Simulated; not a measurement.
# Ca4Au4Pb2, PBEsol with spin-orbit coupling: a self-consistent calculation at fixed positions

Program: an electronic-structure code (development build), plane waves with its own PAW datasets. The cell is strained, with displaced atoms. It was generated, and needn't be a real material.

## Input

Lengths are in Å, energies in eV and positions fractional. Keys for the starting density, mixing and convergence are left out.

```yaml
crystal:
  lattice:
    - [7.825364, -0.090453, 0.087988]
    - [-0.090453, 7.833285, 0.090783]
    - [0.041875, 0.043205, 3.835226]
  atoms:
    - { symbol: Ca, position: [0.170079, 0.6702, 0.503544] }
    - { symbol: Ca, position: [0.336463, 0.17357, 0.50477] }
    - { symbol: Ca, position: [0.829964, 0.333863, 0.502361] }
    - { symbol: Ca, position: [0.68163, 0.829194, 0.500861] }
    - { symbol: Au, position: [0.635376, 0.120546, 0.991318] }
    - { symbol: Au, position: [0.882307, 0.619352, 0.010301] }
    - { symbol: Au, position: [0.373575, 0.883988, 0.006606] }
    - { symbol: Au, position: [0.127033, 0.36737, 0.024926] }
    - { symbol: Pb, position: [0.992965, 0.994403, 0.008324] }
    - { symbol: Pb, position: [0.504585, 0.515396, 0.987787] }
kpoints:
  mp_grid: { grid: [3, 3, 5], shift: [0.0, 0.0, 0.0] }
magnetization:
  noncollinear: true
  spin_orbit: true
scf:
  occupations: { method: fermi_dirac }
hamiltonian:
  pseudopotentials: { kind: paw_fr }
  xc: pbesol
basis:
  ecutwfc: 420
```

## Result

- Free energy: -82942.5302 eV per cell, -8294.2530 eV per atom (its zero depends on the PAW datasets)
- Energy extrapolated to zero smearing: -82942.4272 eV per cell
- Valence electrons: 144
- k-points at the start of the run: 23
- Spin: spinor wavefunctions, with every site's spin moment under 0.01 μB

Electrons near each atom are the smooth valence density's integral over a sphere (radii in Å: Ca 1.40, Au 1.40, Pb 1.40). The spheres may overlap, only waves up to 11 Å⁻¹ are summed, and the values aren't ionic charges.

| Atom | Electrons |
|---|---|
| Ca 1 | 8.52 |
| Ca 2 | 8.51 |
| Ca 3 | 8.55 |
| Ca 4 | 8.52 |
| Au 5 | 17.92 |
| Au 6 | 17.93 |
| Au 7 | 17.91 |
| Au 8 | 17.90 |
| Pb 9 | 12.10 |
| Pb 10 | 12.09 |

Long-wave Fourier components of the smooth valence density, as its integral over the cell times exp(-iG·r), in electrons:

| h k l | d, Å | Re | Im |
|---|---|---|---|
| 0 1 0 | 7.830 | 0.86 | 0.29 |
| 1 0 0 | 7.822 | 1.61 | 1.32 |
| 1 -1 0 | 5.600 | -17.3 | 0.71 |
| 1 1 0 | 5.470 | -17.8 | 0.02 |
| 0 2 0 | 3.915 | 6.16 | -0.94 |
| 2 0 0 | 3.911 | 2.81 | 1.23 |
| 0 0 1 | 3.834 | 47.6 | -2.21 |
| 1 -2 0 | 3.534 | -20.5 | 0.10 |
| 2 -1 0 | 3.532 | 16.1 | -1.16 |
| 0 1 1 | 3.475 | 1.29 | 1.15 |
| 1 0 1 | 3.474 | -0.96 | -2.97 |
| 1 2 0 | 3.469 | 17.4 | 3.62 |
| 2 1 0 | 3.467 | -20.0 | 3.19 |
| 1 0 -1 | 3.412 | 2.35 | 3.54 |

This state isn't known to be the ground state.
